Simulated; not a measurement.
# V2Bi2, PBE0: a self-consistent calculation at fixed positions

Program: an electronic-structure code (development build), plane waves with its own PAW datasets. The cell is a known structure type with other elements put in, at an estimated volume. It was generated, and needn't be a real material.

## Input

Lengths are in Å, energies in eV and positions fractional. Keys for the starting density, mixing and convergence are left out.

```yaml
crystal:
  lattice:
    - [4.329934, 0.0, 0.0]
    - [-2.164967, 3.749834, 0.0]
    - [0.0, 0.0, 6.162604]
  atoms:
    - { symbol: V, position: [0.0, 0.0, 0.0], spin: 2.0 }
    - { symbol: V, position: [0.0, 0.0, 0.5], spin: -2.0 }
    - { symbol: Bi, position: [0.33333, 0.66667, 0.25] }
    - { symbol: Bi, position: [0.66666, 0.33333, 0.75] }
kpoints:
  mp_grid: { grid: [5, 5, 3], shift: [0, 0, 0] }
magnetization:
  spin_polarized: true
scf:
  occupations: { method: fermi_dirac }
hamiltonian:
  pseudopotentials: { kind: paw }
  xc: pbe0
basis:
  ecutwfc: 420
```

## Result

- Free energy: -30617.0833 eV per cell, -7654.2708 eV per atom (its zero depends on the PAW datasets)
- Energy extrapolated to zero smearing: -30617.0768 eV per cell
- Valence electrons: 56
- k-points at the start of the run: 12
- Spin: collinear
- Total spin moment of the cell: about 0.8 μB

Electrons near each atom are the smooth valence density's integral over a sphere (radii in Å: V 1.40, Bi 1.40). The spheres may overlap, only waves up to 11 Å⁻¹ are summed, and the values aren't ionic charges. The spin moments are the program's own, from other spheres that don't overlap.

| Atom | Electrons | Spin moment, μB |
|---|---|---|
| V 1 | 11.86 | 2.73 |
| V 2 | 11.79 | -2.27 |
| Bi 3 | 12.97 | 0.04 |
| Bi 4 | 12.97 | 0.04 |

Long-wave Fourier components of the smooth valence density, as its integral over the cell times exp(-iG·r), in electrons:

| h k l | d, Å | Re | Im |
|---|---|---|---|
| 0 0 1 | 6.163 | 0.04 | 0.00 |
| 0 1 0 | 3.750 | 9.35 | 0.00 |
| 1 0 0 | 3.750 | 9.35 | 0.00 |
| 1 -1 0 | 3.750 | 9.35 | 0.00 |
| 0 1 1 | 3.203 | 14.7 | 0.00 |
| 0 1 -1 | 3.203 | -14.6 | 0.00 |
| 1 0 1 | 3.203 | -14.5 | 0.00 |
| 1 0 -1 | 3.203 | 14.6 | 0.00 |
| 1 -1 1 | 3.203 | 14.7 | 0.00 |
| 1 -1 -1 | 3.203 | -14.6 | 0.00 |
| 0 0 2 | 3.081 | 0.51 | 0.00 |
| 0 1 2 | 2.381 | 19.5 | 0.00 |
| 0 1 -2 | 2.381 | 19.6 | 0.00 |
| 1 0 2 | 2.381 | 19.4 | 0.00 |

This state isn't known to be the ground state.
